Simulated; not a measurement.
# Fe2O6, revPBE +U with spin-orbit coupling: a self-consistent calculation at fixed positions

Program: an electronic-structure code (development build), plane waves with its own PAW datasets. The cell is a known structure type with other elements put in, then strained and with its atoms displaced. It was generated, and needn't be a real material.

## Input

Lengths are in Å, energies in eV and positions fractional. Keys for the starting density, mixing and convergence are left out.

```yaml
crystal:
  lattice:
    - [4.566441, 0.022566, -0.00615]
    - [-2.282249, 1.290752, 4.087746]
    - [2.263678, -3.945558, 0.013177]
  atoms:
    - { symbol: Fe, position: [0.990657, 0.950694, 0.995101], spin: 4, spin_axis: [-0.53579, 0.35678, -0.76527] }
    - { symbol: Fe, position: [0.48412, 0.505081, 0.505822], spin: 4, spin_axis: [-0.53579, 0.35678, -0.76527] }
    - { symbol: O, position: [0.142961, 0.257088, 0.779414] }
    - { symbol: O, position: [0.738008, 0.22645, 0.341036] }
    - { symbol: O, position: [0.400918, 0.282255, 0.114816] }
    - { symbol: O, position: [0.813376, 0.6615, 0.232208] }
    - { symbol: O, position: [0.205592, 0.748616, 0.596255] }
    - { symbol: O, position: [0.650726, 0.762389, 0.86559] }
kpoints:
  mp_grid: { grid: [5, 5, 5], shift: [0.0, 0.5, 0.0] }
magnetization:
  noncollinear: true
  spin_orbit: true
scf:
  occupations: { method: fermi_dirac, width: 0.0116 }
hamiltonian:
  pseudopotentials: { kind: paw_fr }
  xc: revpbe
  hubbard:
    projectors: all-electron-ortho-atomic
    sites: [{ species: Fe, l: d, u_eff: 2.6 }]
basis:
  ecutwfc: 420
```

## Result

- Free energy: -12361.6595 eV per cell, -1545.2074 eV per atom (its zero depends on the PAW datasets)
- Energy extrapolated to zero smearing: -12361.6589 eV per cell
- Valence electrons: 68
- k-points at the start of the run: 125
- Spin: spinor wavefunctions
- Total spin moment of the cell: about (-1.9, 0.5, 0.5) μB

Electrons near each atom are the smooth valence density's integral over a sphere (radii in Å: Fe 1.40, O 0.95). The spheres may overlap, only waves up to 11 Å⁻¹ are summed, and the values aren't ionic charges. The spin moments are the program's own, under a smooth weight round each atom that overlaps its neighbours', so an atom can show some of a neighbour's spin and they needn't add up to the total.

| Atom | Electrons | Spin moment (x, y, z), μB |
|---|---|---|
| Fe 1 | 18.67 | -1.90, 0.62, 0.42 |
| Fe 2 | 19.01 | 1.63, -0.73, -0.28 |
| O 3 | 5.58 | -0.34, 0.12, 0.06 |
| O 4 | 5.54 | -0.71, 0.26, 0.15 |
| O 5 | 5.60 | -0.14, 0.06, 0.02 |
| O 6 | 5.90 | 0.24, -0.13, -0.03 |
| O 7 | 5.69 | -0.37, 0.12, 0.08 |
| O 8 | 5.74 | -0.43, 0.12, 0.11 |

Eigenvalues of the Hubbard occupation matrices (spin and orbital together):

- Fe 1 3d: 0.35 0.39 0.41 0.44 0.47 0.53 0.56 0.97 0.98 0.98
- Fe 2 3d: 0.35 0.38 0.40 0.44 0.46 0.56 0.65 0.92 0.95 0.96

Long-wave Fourier components of the smooth valence density, as its integral over the cell times exp(-iG·r), in electrons:

| h k l | d, Å | Re | Im |
|---|---|---|---|
| 0 1 0 | 4.090 | -3.42 | 3.74 |
| 0 0 1 | 3.775 | 1.71 | -0.09 |
| 1 0 0 | 3.772 | -0.89 | 1.48 |
| 1 -1 1 | 3.748 | 1.87 | -0.61 |
| 1 -1 0 | 3.344 | 27.1 | -3.18 |
| 1 0 1 | 3.317 | 28.2 | 5.80 |
| 0 1 -1 | 3.313 | 26.4 | -1.35 |
| 0 1 1 | 2.434 | 14.6 | 2.97 |
| 1 1 0 | 2.420 | 14.6 | 4.76 |
| 1 -2 1 | 2.418 | 17.8 | -1.61 |
| 1 0 -1 | 2.294 | 7.76 | 0.76 |
| 2 -1 1 | 2.283 | 12.4 | -0.76 |
| 1 -1 2 | 2.274 | 7.19 | -0.89 |
| 1 -2 0 | 2.094 | -4.25 | -3.50 |

This state isn't known to be the ground state.
